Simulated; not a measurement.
# V2Ti4O8, PBE +U: a self-consistent calculation at fixed positions

Program: an electronic-structure code (development build), plane waves with its own PAW datasets. The cell is a known structure type with other elements put in, at an estimated volume. It was generated, and needn't be a real material.

## Input

Lengths are in Å, energies in eV and positions fractional. Keys for the starting density, mixing and convergence are left out.

```yaml
crystal:
  lattice:
    - [2.9634649, 0.0, 0.0]
    - [1.48173295, -4.8907696, 0.0]
    - [0.0, 0.0, -10.02040798]
  atoms:
    - { symbol: V, position: [0.1128, 0.7744, 0.75] }
    - { symbol: V, position: [0.8872, 0.2256, 0.25] }
    - { symbol: Ti, position: [0.3686, 0.2628, 0.9286] }
    - { symbol: Ti, position: [0.6314, 0.7372, 0.4286] }
    - { symbol: Ti, position: [0.6314, 0.7372, 0.0714] }
    - { symbol: Ti, position: [0.3686, 0.2628, 0.5714] }
    - { symbol: O, position: [0.0, 0.0, 0.0] }
    - { symbol: O, position: [0.0, 0.0, 0.5] }
    - { symbol: O, position: [0.4656, 0.0688, 0.75] }
    - { symbol: O, position: [0.5344, 0.9312, 0.25] }
    - { symbol: O, position: [0.264, 0.472, 0.3891] }
    - { symbol: O, position: [0.736, 0.528, 0.8891] }
    - { symbol: O, position: [0.736, 0.528, 0.6109] }
    - { symbol: O, position: [0.264, 0.472, 0.1109] }
kpoints:
  mp_grid: { grid: [6, 4, 2], shift: [0.0, 0.5, 0.5] }
magnetization:
  spin_polarized: true
scf:
  occupations: { method: fermi_dirac }
hamiltonian:
  pseudopotentials: { kind: paw }
  xc: pbe
  hubbard:
    projectors: all-electron-ortho-atomic
    sites:
      - { species: Ti, l: d, u_eff: 4.53 }
      - { species: V, l: d, u_eff: 3.86 }
basis:
  ecutwfc: 420
```

## Result

- Free energy: -20360.6167 eV per cell, -1454.3298 eV per atom (its zero depends on the PAW datasets)
- Energy extrapolated to zero smearing: -20360.6167 eV per cell
- Valence electrons: 122
- k-points at the start of the run: 24 (the crystal's symmetry wasn't imposed)
- Spin: collinear
- Total spin moment of the cell: about 0.0 μB

Electrons near each atom are the smooth valence density's integral over a sphere (radii in Å: V 1.40, Ti 1.40, O 0.95). The spheres may overlap, only waves up to 11 Å⁻¹ are summed, and the values aren't ionic charges. The spin moments are the program's own, from other spheres that don't overlap.

| Atom | Electrons | Spin moment, μB |
|---|---|---|
| V 1 | 12.07 | 2.20 |
| V 2 | 12.07 | -2.20 |
| Ti 3 | 11.51 | -0.68 |
| Ti 4 | 11.51 | 0.68 |
| Ti 5 | 11.51 | 0.68 |
| Ti 6 | 11.51 | -0.68 |
| O 7 | 5.80 | 0.00 |
| O 8 | 5.80 | 0.00 |
| O 9 | 5.82 | 0.01 |
| O 10 | 5.82 | -0.01 |
| O 11 | 5.81 | 0.01 |
| O 12 | 5.81 | -0.01 |
| O 13 | 5.81 | -0.01 |
| O 14 | 5.81 | 0.01 |

Long-wave Fourier components of the smooth valence density, as its integral over the cell times exp(-iG·r), in electrons:

| h k l | d, Å | Re | Im |
|---|---|---|---|
| 0 0 2 | 5.010 | 6.30 | 0.00 |
| 0 1 0 | 4.891 | -0.47 | 0.00 |
| 0 1 1 | 4.395 | -2.43 | 0.00 |
| 0 1 -1 | 4.395 | 2.43 | 0.00 |
| 0 1 2 | 3.500 | -6.82 | 0.00 |
| 0 1 -2 | 3.500 | -6.82 | 0.00 |
| 1 1 0 | 2.836 | -7.75 | 0.00 |
| 1 0 0 | 2.836 | -7.77 | 0.00 |
| 0 1 3 | 2.758 | 35.6 | 0.00 |
| 0 1 -3 | 2.758 | -35.6 | 0.00 |
| 1 1 1 | 2.729 | -9.82 | 0.00 |
| 1 1 -1 | 2.729 | 9.82 | 0.00 |
| 1 0 1 | 2.729 | 9.71 | 0.00 |
| 1 0 -1 | 2.729 | -9.71 | 0.00 |

This state isn't known to be the ground state.
